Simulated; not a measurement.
# I2N2H8Sc, a composed functional: a self-consistent calculation at fixed positions

Program: an electronic-structure code (development build), plane waves with its own PAW datasets. The cell is a crystal's, with a point defect. It was generated, and needn't be a real material.

## Input

Lengths are in Å, energies in eV and positions fractional. Keys for the starting density, mixing and convergence are left out.

```yaml
crystal:
  lattice:
    - [5.858074, 0.000245, 0.015145]
    - [0.000245, 5.820206, -0.025481]
    - [0.010602, -0.017837, 4.075596]
  atoms:
    - { symbol: I, position: [0.988144, 0.519026, 0.541683] }
    - { symbol: I, position: [0.496636, 0.97138, 0.477238] }
    - { symbol: "N", position: [0.001005, 0.997936, 0.981178] }
    - { symbol: "N", position: [0.50194, 0.505494, 0.989111] }
    - { symbol: H, position: [0.998976, 0.14632, 0.15805] }
    - { symbol: H, position: [0.34206, 0.514664, 0.187034] }
    - { symbol: H, position: [0.984094, 0.82553, 0.12675] }
    - { symbol: H, position: [0.657485, 0.495015, 0.14685] }
    - { symbol: H, position: [0.501463, 0.339649, 0.852382] }
    - { symbol: H, position: [0.852877, 0.007268, 0.842948] }
    - { symbol: H, position: [0.487942, 0.642024, 0.853714] }
    - { symbol: H, position: [0.151491, 0.98381, 0.841753] }
    - { symbol: Sc, position: [0.740426, 0.246641, 0.024818] }
kpoints:
  mp_grid: { grid: [3, 3, 5], shift: [0.0, 0.0, 0.5] }
magnetization:
  spin_polarized: false
scf:
  occupations: { method: fermi_dirac }
  lower_state_search: "off"
hamiltonian:
  pseudopotentials: { kind: paw }
  xc: { exchange: r2scan, correlation: pbe }
basis:
  ecutwfc: 500
```

## Result

- Free energy: -18090.2022 eV per cell, -1391.5540 eV per atom (its zero depends on the PAW datasets)
- Energy extrapolated to zero smearing: -18090.1440 eV per cell
- Valence electrons: 63
- k-points at the start of the run: 23
- Spin: not polarised

Electrons near each atom are the smooth valence density's integral over a sphere (radii in Å: I 1.40, N 1.02, H 0.66, Sc 1.40). The spheres may overlap, only waves up to 11 Å⁻¹ are summed, and the values aren't ionic charges.

| Atom | Electrons |
|---|---|
| I 1 | 15.17 |
| I 2 | 15.20 |
| N 3 | 5.56 |
| N 4 | 5.56 |
| H 5 | 0.87 |
| H 6 | 0.65 |
| H 7 | 0.71 |
| H 8 | 0.91 |
| H 9 | 0.89 |
| H 10 | 0.99 |
| H 11 | 1.04 |
| H 12 | 0.89 |
| Sc 13 | 10.71 |

Long-wave Fourier components of the smooth valence density, as its integral over the cell times exp(-iG·r), in electrons:

| h k l | d, Å | Re | Im |
|---|---|---|---|
| 1 0 0 | 5.858 | -0.54 | 10.2 |
| 0 1 0 | 5.820 | -0.09 | -4.71 |
| 1 1 0 | 4.129 | -5.51 | -1.33 |
| 1 -1 0 | 4.128 | -21.8 | -0.78 |
| 0 0 1 | 4.075 | -5.39 | 0.91 |
| 1 0 1 | 3.354 | 0.81 | 10.5 |
| 0 1 -1 | 3.352 | 1.13 | -6.82 |
| 1 0 -1 | 3.337 | -0.99 | 2.79 |
| 0 1 1 | 3.325 | -1.22 | -13.1 |
| 2 0 0 | 2.929 | 21.5 | 1.18 |
| 1 -1 1 | 2.915 | 21.6 | 0.41 |
| 0 2 0 | 2.910 | 20.5 | 0.59 |
| 1 1 -1 | 2.904 | 34.0 | 3.37 |
| 1 1 1 | 2.897 | 32.7 | 0.50 |

This state isn't known to be the ground state.
